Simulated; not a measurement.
# Ga4Br4Te4, r2SCAN: a self-consistent calculation at fixed positions

Program: an electronic-structure code (development build), plane waves with its own PAW datasets. The cell is a known structure type with other elements put in, at an estimated volume, with no exact symmetry. It was generated, and needn't be a real material.

## Input

Lengths are in Å, energies in eV and positions fractional. Keys for the starting density, mixing and convergence are left out.

```yaml
crystal:
  lattice:
    - [6.02227533, 0.00344074, -0.11919016]
    - [0.00850514, 14.56475879, 0.21022999]
    - [-0.08314005, 0.05932247, 4.20279674]
  atoms:
    - { symbol: Ga, position: [0.0215, 0.315674, 0.015568] }
    - { symbol: Ga, position: [0.988506, 0.685447, 0.979991] }
    - { symbol: Ga, position: [0.530324, 0.189138, 0.490789] }
    - { symbol: Ga, position: [0.482107, 0.815981, 0.519082] }
    - { symbol: Br, position: [0.273509, 0.427761, 0.997196] }
    - { symbol: Br, position: [0.741374, 0.568708, 0.98181] }
    - { symbol: Br, position: [0.76084, 0.073728, 0.492728] }
    - { symbol: Br, position: [0.237751, 0.927748, 0.499102] }
    - { symbol: Te, position: [0.240148, 0.154174, 0.9843] }
    - { symbol: Te, position: [0.752581, 0.849349, 0.002937] }
    - { symbol: Te, position: [0.739519, 0.346411, 0.503316] }
    - { symbol: Te, position: [0.258942, 0.655641, 0.526983] }
kpoints:
  mp_grid: { grid: [3, 2, 4], shift: [0.0, 0.0, 0.0] }
magnetization:
  spin_polarized: false
scf:
  occupations: { method: gaussian, width: 0.0261 }
  lower_state_search: "off"
hamiltonian:
  pseudopotentials: { kind: paw }
  xc: r2scan
basis:
  ecutwfc: 500
```

## Result

- Free energy: -54319.2146 eV per cell, -4526.6012 eV per atom (its zero depends on the PAW datasets)
- Energy extrapolated to zero smearing: -54319.2146 eV per cell
- Valence electrons: 144
- k-points at the start of the run: 14
- Spin: not polarised

Electrons near each atom are the smooth valence density's integral over a sphere (radii in Å: Ga 1.40, Br 1.40, Te 1.40). The spheres may overlap, only waves up to 11 Å⁻¹ are summed, and the values aren't ionic charges.

| Atom | Electrons |
|---|---|
| Ga 1 | 12.07 |
| Ga 2 | 12.05 |
| Ga 3 | 12.14 |
| Ga 4 | 12.16 |
| Br 5 | 6.18 |
| Br 6 | 6.16 |
| Br 7 | 6.22 |
| Br 8 | 6.21 |
| Te 9 | 14.07 |
| Te 10 | 14.10 |
| Te 11 | 14.13 |
| Te 12 | 14.13 |

Long-wave Fourier components of the smooth valence density, as its integral over the cell times exp(-iG·r), in electrons:

| h k l | d, Å | Re | Im |
|---|---|---|---|
| 0 1 0 | 14.560 | 0.02 | -0.41 |
| 0 2 0 | 7.280 | -38.1 | 1.09 |
| 1 0 0 | 6.019 | -0.78 | 0.22 |
| 1 1 0 | 5.566 | -13.1 | 0.52 |
| 1 -1 0 | 5.558 | -15.8 | 0.61 |
| 0 3 0 | 4.853 | 0.03 | 1.00 |
| 1 2 0 | 4.643 | -27.1 | -0.76 |
| 1 -2 0 | 4.634 | 27.6 | 2.22 |
| 0 0 1 | 4.199 | 0.04 | 4.49 |
| 0 1 1 | 4.066 | -9.57 | -1.19 |
| 0 1 -1 | 4.004 | -0.78 | 1.30 |
| 1 3 0 | 3.782 | 34.0 | -2.26 |
| 1 -3 0 | 3.774 | 36.4 | -0.83 |
| 0 2 1 | 3.683 | 4.20 | -1.64 |

This state isn't known to be the ground state.
